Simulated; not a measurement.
# LuNaS2, PBE with spin-orbit coupling: a self-consistent calculation at fixed positions

Program: an electronic-structure code (development build), plane waves with its own PAW datasets. The cell is a crystal's, with a point defect. It was generated, and needn't be a real material.

## Input

Lengths are in Å, energies in eV and positions fractional. Keys for the starting density, mixing and convergence are left out.

```yaml
crystal:
  lattice:
    - [1.997677, 3.353928, -0.002238]
    - [-1.912442, 3.304717, 0.018913]
    - [-0.064152, -2.203277, 6.507761]
  atoms:
    - { symbol: Lu, position: [0.041209, 0.963813, 0.980777] }
    - { symbol: Na, position: [0.303575, 0.221248, 0.752293] }
    - { symbol: S, position: [0.759869, 0.752106, 0.222289] }
    - { symbol: S, position: [0.516394, 0.533956, 0.510854] }
kpoints:
  mp_grid: { grid: [5, 6, 3], shift: [0.0, 0.5, 0.5] }
magnetization:
  noncollinear: true
  spin_orbit: true
scf:
  occupations: { method: gaussian, width: 0.0267 }
hamiltonian:
  pseudopotentials: { kind: paw_fr }
  xc: pbe
basis:
  ecutwfc: 420
```

## Result

- Free energy: -18040.0639 eV per cell, -4510.0160 eV per atom (its zero depends on the PAW datasets)
- Energy extrapolated to zero smearing: -18040.0639 eV per cell
- Valence electrons: 46
- k-points at the start of the run: 45
- Spin: spinor wavefunctions, with every site's spin moment under 0.01 μB

Electrons near each atom are the smooth valence density's integral over a sphere (radii in Å: Lu 1.40, Na 1.40, S 1.32). The spheres may overlap, only waves up to 11 Å⁻¹ are summed, and the values aren't ionic charges.

| Atom | Electrons |
|---|---|
| Lu 1 | 22.87 |
| Na 2 | 8.62 |
| S 3 | 5.21 |
| S 4 | 5.09 |

Long-wave Fourier components of the smooth valence density, as its integral over the cell times exp(-iG·r), in electrons:

| h k l | d, Å | Re | Im |
|---|---|---|---|
| 0 0 1 | 6.513 | 18.2 | 6.30 |
| 1 0 0 | 3.354 | 12.3 | -7.68 |
| 0 1 0 | 3.293 | 15.8 | 1.05 |
| 1 1 -1 | 3.278 | 15.0 | 1.84 |
| 0 0 2 | 3.256 | 10.9 | 2.71 |
| 1 0 -1 | 3.225 | 10.2 | -3.73 |
| 1 1 0 | 3.156 | 10.8 | -0.31 |
| 0 1 -1 | 3.144 | 10.9 | 0.84 |
| 1 0 1 | 2.786 | 26.7 | -4.50 |
| 0 1 1 | 2.769 | 25.9 | 6.44 |
| 1 1 -2 | 2.744 | 26.0 | -6.55 |
| 1 0 -2 | 2.578 | 12.9 | -3.39 |
| 1 1 1 | 2.540 | 12.5 | -2.19 |
| 0 1 -2 | 2.522 | 11.6 | 4.26 |

This state isn't known to be the ground state.
